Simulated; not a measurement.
# CH2, PBE: a self-consistent calculation at fixed positions

Program: an electronic-structure code (development build), plane waves with its own PAW datasets. The system is an isolated atom, molecule or cluster in a periodic box.

## Input

Lengths are in Å, energies in eV and positions fractional. Keys for the starting density, mixing and convergence are left out.

```yaml
crystal:
  lattice:
    - [9.649285, 0.0, 0.0]
    - [0.0, 10.447385, 0.0]
    - [0.0, 0.0, 10.845462]
  atoms:
    - { symbol: C, position: [0.537929367, 0.499476467, 0.52419979], spin: 2.0 }
    - { symbol: H, position: [0.462070633, 0.561068167, 0.556882913], spin: 0.0 }
    - { symbol: H, position: [0.512710762, 0.438931833, 0.443117087], spin: 0.0 }
kpoints:
  mp_grid: { grid: [1, 1, 1], shift: [0.0, 0.0, 0.0] }
magnetization:
  spin_polarized: true
scf:
  occupations: { method: fermi_dirac, width: 0.0161 }
hamiltonian:
  pseudopotentials: { kind: paw }
  xc: pbe
basis:
  ecutwfc: 420
```

## Result

- Free energy: -278.5489 eV per cell, -92.8496 eV per atom (its zero depends on the PAW datasets)
- Energy extrapolated to zero smearing: -278.5489 eV per cell
- Valence electrons: 6
- k-points at the start of the run: 1
- Spin: collinear
- Total spin moment of the cell: about 2.0 μB

Electrons near each atom are the smooth valence density's integral over a sphere (radii in Å: C 1.06, H 0.66). The spheres may overlap, only waves up to 11 Å⁻¹ are summed, and the values aren't ionic charges. The spin moments are the program's own, from other spheres that don't overlap.

| Atom | Electrons | Spin moment, μB |
|---|---|---|
| C 1 | 3.80 | 0.32 |
| H 2 | 0.92 | 0.01 |
| H 3 | 0.83 | 0.01 |

Long-wave Fourier components of the smooth valence density, as its integral over the cell times exp(-iG·r), in electrons:

| h k l | d, Å | Re | Im |
|---|---|---|---|
| 0 0 1 | 10.845 | -5.58 | 0.61 |
| 0 1 0 | 10.447 | -5.59 | -0.02 |
| 1 0 0 | 9.649 | -5.54 | 0.81 |
| 0 1 1 | 7.524 | 5.02 | -0.56 |
| 0 1 -1 | 7.524 | 5.40 | 0.59 |
| 1 0 1 | 7.209 | 5.12 | -1.31 |
| 1 0 -1 | 7.209 | 5.19 | -0.21 |
| 1 1 0 | 7.088 | 5.25 | -0.75 |
| 1 -1 0 | 7.088 | 5.08 | -0.79 |
| 1 1 1 | 5.934 | -4.68 | 1.24 |
| 1 1 -1 | 5.934 | -5.12 | 0.17 |
| 1 -1 1 | 5.934 | -4.88 | 1.25 |
| 1 -1 -1 | 5.934 | -4.59 | 0.24 |
| 0 0 2 | 5.423 | 4.51 | -1.03 |

This state isn't known to be the ground state.
